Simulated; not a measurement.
# La2Ge4Si2Li, PBE: a self-consistent calculation at fixed positions

Program: an electronic-structure code (development build), plane waves with its own PAW datasets. The cell is strained, with displaced atoms. It was generated, and needn't be a real material.

## Input

Lengths are in Å, energies in eV and positions fractional. Keys for the starting density, mixing and convergence are left out.

```yaml
crystal:
  lattice:
    - [4.14694, -0.160038, -0.013078]
    - [2.480057, -10.47095, 0.469992]
    - [0.013785, 0.197711, -4.294096]
  atoms:
    - { symbol: La, position: [0.185189, 0.662136, 0.013799] }
    - { symbol: La, position: [0.817225, 0.321083, 0.981059] }
    - { symbol: Ge, position: [0.056846, 0.900318, 0.561229] }
    - { symbol: Ge, position: [0.951372, 0.114794, 0.538561] }
    - { symbol: Ge, position: [0.438537, 0.10999, 0.021558] }
    - { symbol: Ge, position: [0.548923, 0.882899, 0.007582] }
    - { symbol: Si, position: [0.251918, 0.456115, 0.545582] }
    - { symbol: Si, position: [0.70174, 0.595869, 0.524216] }
    - { symbol: Li, position: [0.99094, 0.000336, 0.00471] }
kpoints:
  mp_grid: { grid: [5, 2, 4], shift: [0.5, 0.0, 0.5] }
magnetization:
  spin_polarized: false
scf:
  occupations: { method: cold, width: 0.0995 }
  lower_state_search: "off"
hamiltonian:
  pseudopotentials: { kind: paw }
  xc: pbe
basis:
  ecutwfc: 420
```

## Result

- Free energy: -31157.6852 eV per cell, -3461.9650 eV per atom (its zero depends on the PAW datasets)
- Energy extrapolated to zero smearing: -31157.6843 eV per cell
- Valence electrons: 89
- k-points at the start of the run: 20
- Spin: not polarised

Electrons near each atom are the smooth valence density's integral over a sphere (radii in Å: La 1.40, Ge 1.40, Si 1.40, Li 1.40). The spheres may overlap, only waves up to 11 Å⁻¹ are summed, and the values aren't ionic charges.

| Atom | Electrons |
|---|---|
| La 1 | 8.35 |
| La 2 | 8.30 |
| Ge 3 | 13.08 |
| Ge 4 | 13.17 |
| Ge 5 | 13.04 |
| Ge 6 | 13.03 |
| Si 7 | 3.32 |
| Si 8 | 3.28 |
| Li 9 | 4.00 |

Long-wave Fourier components of the smooth valence density, as its integral over the cell times exp(-iG·r), in electrons:

| h k l | d, Å | Re | Im |
|---|---|---|---|
| 0 1 0 | 10.334 | 28.2 | 0.02 |
| 0 2 0 | 5.167 | 6.30 | -2.37 |
| 0 0 1 | 4.280 | 11.9 | 6.04 |
| 1 1 0 | 4.119 | 8.82 | -2.30 |
| 0 1 -1 | 4.090 | 0.45 | -2.29 |
| 1 0 0 | 3.997 | 6.54 | -1.41 |
| 0 1 1 | 3.832 | 0.02 | 3.62 |
| 1 2 0 | 3.676 | -4.99 | -3.60 |
| 0 2 -1 | 3.457 | -3.45 | -0.38 |
| 0 3 0 | 3.445 | -9.13 | 2.47 |
| 1 -1 0 | 3.431 | -5.00 | 1.37 |
| 0 2 1 | 3.156 | -8.07 | 2.34 |
| 1 3 0 | 3.046 | 4.54 | 2.05 |
| 1 1 -1 | 2.978 | -28.5 | -6.65 |

This state isn't known to be the ground state.
